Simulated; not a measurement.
# Hg6Y2, a composed functional: a self-consistent calculation at fixed positions

Program: an electronic-structure code (development build), plane waves with its own PAW datasets. The cell is a known structure type with other elements put in, at an estimated volume. It was generated, and needn't be a real material.

## Input

Lengths are in Å, energies in eV and positions fractional. Keys for the starting density, mixing and convergence are left out.

```yaml
crystal:
  lattice:
    - [3.561725, 5.493268, 0.0]
    - [3.561725, -5.493268, 0.0]
    - [0.0, 0.0, -4.891557]
  atoms:
    - { symbol: Hg, position: [0.8249, 0.1751, 0.75] }
    - { symbol: Hg, position: [0.1751, 0.8249, 0.25] }
    - { symbol: "Y", position: [0.3679, 0.6321, 0.75] }
    - { symbol: "Y", position: [0.6321, 0.3679, 0.25] }
    - { symbol: Hg, position: [0.3079, 0.1179, 0.75] }
    - { symbol: Hg, position: [0.6921, 0.8821, 0.25] }
    - { symbol: Hg, position: [0.1179, 0.3079, 0.25] }
    - { symbol: Hg, position: [0.8821, 0.6921, 0.75] }
kpoints:
  mp_grid: { grid: [3, 3, 4], shift: [0.0, 0.0, 0.0] }
magnetization:
  spin_polarized: false
scf:
  occupations: { method: cold, width: 0.0451 }
  lower_state_search: "off"
hamiltonian:
  pseudopotentials: { kind: paw }
  xc:
    exchange: { pbe: { weight: 1.0, kappa: 0.614, mu: 0.2495 } }
    correlation: lyp
basis:
  ecutwfc: 420
```

## Result

- Free energy: -90742.1434 eV per cell, -11342.7679 eV per atom (its zero depends on the PAW datasets)
- Energy extrapolated to zero smearing: -90742.1425 eV per cell
- Valence electrons: 142
- k-points at the start of the run: 12
- Spin: not polarised

Electrons near each atom are the smooth valence density's integral over a sphere (radii in Å: Hg 1.40, Y 1.40). The spheres may overlap, only waves up to 11 Å⁻¹ are summed, and the values aren't ionic charges.

| Atom | Electrons |
|---|---|
| Hg 1 | 18.64 |
| Hg 2 | 18.64 |
| Y 3 | 8.80 |
| Y 4 | 8.80 |
| Hg 5 | 18.67 |
| Hg 6 | 18.67 |
| Hg 7 | 18.67 |
| Hg 8 | 18.67 |

Long-wave Fourier components of the smooth valence density, as the integral over the cell of the density times exp(-iG·r), in electrons:

| h k l | d, Å | Re | Im |
|---|---|---|---|
| 0 1 0 | 5.977 | 17.5 | 0.00 |
| 1 0 0 | 5.977 | 17.5 | 0.00 |
| 1 -1 0 | 5.493 | 3.60 | 0.00 |
| 0 1 1 | 3.785 | 8.99 | 0.00 |
| 0 1 -1 | 3.785 | -8.99 | 0.00 |
| 1 0 1 | 3.785 | -8.99 | 0.00 |
| 1 0 -1 | 3.785 | 8.99 | 0.00 |
| 1 -1 1 | 3.653 | 17.8 | 0.00 |
| 1 -1 -1 | 3.653 | -17.8 | 0.00 |
| 1 1 0 | 3.562 | -9.93 | 0.00 |
| 1 -2 0 | 3.257 | -20.1 | 0.00 |
| 2 -1 0 | 3.257 | -20.1 | 0.00 |
| 0 2 0 | 2.989 | -32.1 | 0.00 |
| 2 0 0 | 2.989 | -32.1 | 0.00 |

This state isn't known to be the ground state.
